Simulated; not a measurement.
# SrBi2O6, PBE: a self-consistent calculation at fixed positions

Program: an electronic-structure code (development build), plane waves with its own PAW datasets. The cell is a slab in vacuum. It was generated, and needn't be a real material.

## Input

Lengths are in Å, energies in eV and positions fractional. Keys for the starting density, mixing and convergence are left out.

```yaml
crystal:
  lattice:
    - [7.766048, 0.0, 0.0]
    - [2.040124, -5.293081, 0.0]
    - [0.0, 0.0, 18.0422362]
  atoms:
    - { symbol: Sr, position: [0.225894, 0.118933, 0.51610214] }
    - { symbol: Bi, position: [0.664251, 0.402016, 0.47688954] }
    - { symbol: Bi, position: [0.813979, 0.840669, 0.54160535] }
    - { symbol: O, position: [0.790384, 0.675185, 0.432089] }
    - { symbol: O, position: [0.923074, 0.106338, 0.4750289] }
    - { symbol: O, position: [0.067557, 0.552778, 0.567911] }
    - { symbol: O, position: [0.553842, 0.180951, 0.53219141] }
    - { symbol: O, position: [0.661714, 0.58188, 0.55423079] }
    - { symbol: O, position: [0.386893, 0.653919, 0.45170474] }
kpoints:
  mp_grid: { grid: [3, 4, 1], shift: [0.5, 0.5, 0.0] }
magnetization:
  spin_polarized: false
scf:
  occupations: { method: fermi_dirac }
hamiltonian:
  pseudopotentials: { kind: paw }
  xc: pbe
basis:
  ecutwfc: 420
efield:
  axis: 3
  dipole_correction: true
```

## Result

- Free energy: -31732.4478 eV per cell, -3525.8275 eV per atom (its zero depends on the PAW datasets)
- Energy extrapolated to zero smearing: -31732.3247 eV per cell
- Valence electrons: 76
- k-points at the start of the run: 6
- Spin: not polarised

Electrons near each atom are the smooth valence density's integral over a sphere (radii in Å: Sr 1.40, Bi 1.40, O 0.95). The spheres may overlap, only waves up to 11 Å⁻¹ are summed, and the values aren't ionic charges.

| Atom | Electrons |
|---|---|
| Sr 1 | 7.93 |
| Bi 2 | 13.68 |
| Bi 3 | 12.80 |
| O 4 | 5.47 |
| O 5 | 5.58 |
| O 6 | 5.49 |
| O 7 | 5.61 |
| O 8 | 5.91 |
| O 9 | 5.42 |

Long-wave Fourier components of the smooth valence density, as its integral over the cell times exp(-iG·r), in electrons:

| h k l | d, Å | Re | Im |
|---|---|---|---|
| 0 0 1 | 18.042 | -72.1 | 3.04 |
| 0 0 2 | 9.021 | 61.5 | -5.47 |
| 1 0 0 | 7.246 | -1.32 | 23.9 |
| 1 0 1 | 6.724 | 1.54 | -20.3 |
| 1 0 -1 | 6.724 | 1.68 | -24.8 |
| 0 0 3 | 6.014 | -46.5 | 6.86 |
| 1 0 2 | 5.649 | -2.09 | 15.0 |
| 1 0 -2 | 5.649 | -2.61 | 23.0 |
| 0 1 0 | 5.293 | -7.41 | 4.07 |
| 1 1 0 | 5.272 | 1.06 | -0.83 |
| 0 1 1 | 5.079 | 5.83 | -1.73 |
| 0 1 -1 | 5.079 | 6.97 | -4.15 |
| 1 1 1 | 5.060 | -6.13 | -4.43 |
| 1 1 -1 | 5.060 | 2.68 | 6.46 |

This state isn't known to be the ground state.
